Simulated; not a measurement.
# Ba6Zr4S14Fe, r2SCAN: a self-consistent calculation at fixed positions

Program: an electronic-structure code (development build), plane waves with its own PAW datasets. The cell is a crystal's, with a point defect. It was generated, and needn't be a real material.

## Input

Lengths are in Å, energies in eV and positions fractional. Keys for the starting density, mixing and convergence are left out.

```yaml
crystal:
  lattice:
    - [-0.217887, 10.229319, -0.076076]
    - [4.919322, -0.108944, -0.029413]
    - [2.480223, 2.599895, -12.741585]
  atoms:
    - { symbol: Ba, position: [0.971874, 0.996973, 0.993083] }
    - { symbol: Ba, position: [0.494055, 0.944499, 0.001228] }
    - { symbol: Ba, position: [0.081481, 0.194293, 0.644061] }
    - { symbol: Ba, position: [0.595143, 0.215845, 0.635324] }
    - { symbol: Ba, position: [0.398919, 0.771221, 0.378128] }
    - { symbol: Ba, position: [0.898797, 0.84816, 0.376427] }
    - { symbol: Zr, position: [0.177559, 0.391389, 0.220286] }
    - { symbol: Zr, position: [0.684377, 0.389049, 0.211103] }
    - { symbol: Zr, position: [0.30783, 0.597767, 0.797134] }
    - { symbol: Zr, position: [0.787133, 0.608917, 0.794275] }
    - { symbol: S, position: [0.456249, 0.407316, 0.198565] }
    - { symbol: S, position: [0.959537, 0.409829, 0.198943] }
    - { symbol: S, position: [0.191843, 0.872803, 0.216871] }
    - { symbol: S, position: [0.693166, 0.917548, 0.179789] }
    - { symbol: S, position: [0.042072, 0.64353, 0.81562] }
    - { symbol: S, position: [0.564662, 0.621733, 0.820736] }
    - { symbol: S, position: [0.295697, 0.08136, 0.812158] }
    - { symbol: S, position: [0.781775, 0.054928, 0.813014] }
    - { symbol: S, position: [0.125291, 0.286879, 0.404061] }
    - { symbol: S, position: [0.641002, 0.326425, 0.391153] }
    - { symbol: S, position: [0.363182, 0.699095, 0.605629] }
    - { symbol: S, position: [0.839933, 0.7171, 0.611036] }
    - { symbol: S, position: [0.240931, 0.498925, 0.008201] }
    - { symbol: S, position: [0.770543, 0.470577, 0.002462] }
    - { symbol: Fe, position: [0.650728, 0.612337, 0.456457] }
kpoints:
  mp_grid: { grid: [2, 4, 2], shift: [0.0, 0.0, 0.5] }
magnetization:
  spin_polarized: false
scf:
  occupations: { method: cold, width: 0.0158 }
  lower_state_search: "off"
hamiltonian:
  pseudopotentials: { kind: paw }
  xc: r2scan
basis:
  ecutwfc: 500
```

## Result

- Free energy: -69775.8626 eV per cell, -2791.0345 eV per atom (its zero depends on the PAW datasets)
- Energy extrapolated to zero smearing: -69775.8626 eV per cell
- Valence electrons: 208
- k-points at the start of the run: 8
- Spin: not polarised

Electrons near each atom are the smooth valence density's integral over a sphere (radii in Å: Ba 1.40, Zr 1.40, S 1.32, Fe 1.40). The spheres may overlap, only waves up to 11 Å⁻¹ are summed, and the values aren't ionic charges.

| Atom | Electrons |
|---|---|
| Ba 1 | 7.30 |
| Ba 2 | 7.29 |
| Ba 3 | 7.31 |
| Ba 4 | 7.40 |
| Ba 5 | 7.36 |
| Ba 6 | 7.42 |
| Zr 7 | 10.23 |
| Zr 8 | 10.19 |
| Zr 9 | 9.95 |
| Zr 10 | 10.40 |
| S 11 | 5.46 |
| S 12 | 5.49 |
| S 13 | 5.52 |
| S 14 | 5.48 |
| S 15 | 5.39 |
| S 16 | 5.59 |
| S 17 | 5.49 |
| S 18 | 5.59 |
| S 19 | 5.46 |
| S 20 | 6.27 |
| S 21 | 5.40 |
| S 22 | 5.46 |
| S 23 | 5.33 |
| S 24 | 5.40 |
| Fe 25 | 16.36 |

Long-wave Fourier components of the smooth valence density, as its integral over the cell times exp(-iG·r), in electrons:

| h k l | d, Å | Re | Im |
|---|---|---|---|
| 0 0 1 | 12.706 | -0.35 | -3.73 |
| 1 0 0 | 9.991 | -8.96 | 16.6 |
| 1 0 1 | 8.812 | 9.69 | -8.77 |
| 1 0 -1 | 7.152 | 7.07 | -10.4 |
| 0 0 2 | 6.353 | -24.0 | 12.9 |
| 1 0 2 | 5.963 | -11.2 | 8.18 |
| 2 0 1 | 5.025 | -22.6 | 11.5 |
| 2 0 0 | 4.995 | -21.2 | -16.0 |
| 1 0 -2 | 4.911 | -2.93 | 13.9 |
| 0 1 1 | 4.837 | -7.88 | 0.03 |
| 0 1 0 | 4.815 | -30.7 | 13.1 |
| 1 -1 0 | 4.488 | 16.0 | 2.12 |
| 2 0 2 | 4.406 | 10.0 | -6.33 |
| 1 -1 -1 | 4.361 | -16.5 | 4.42 |

This state isn't known to be the ground state.
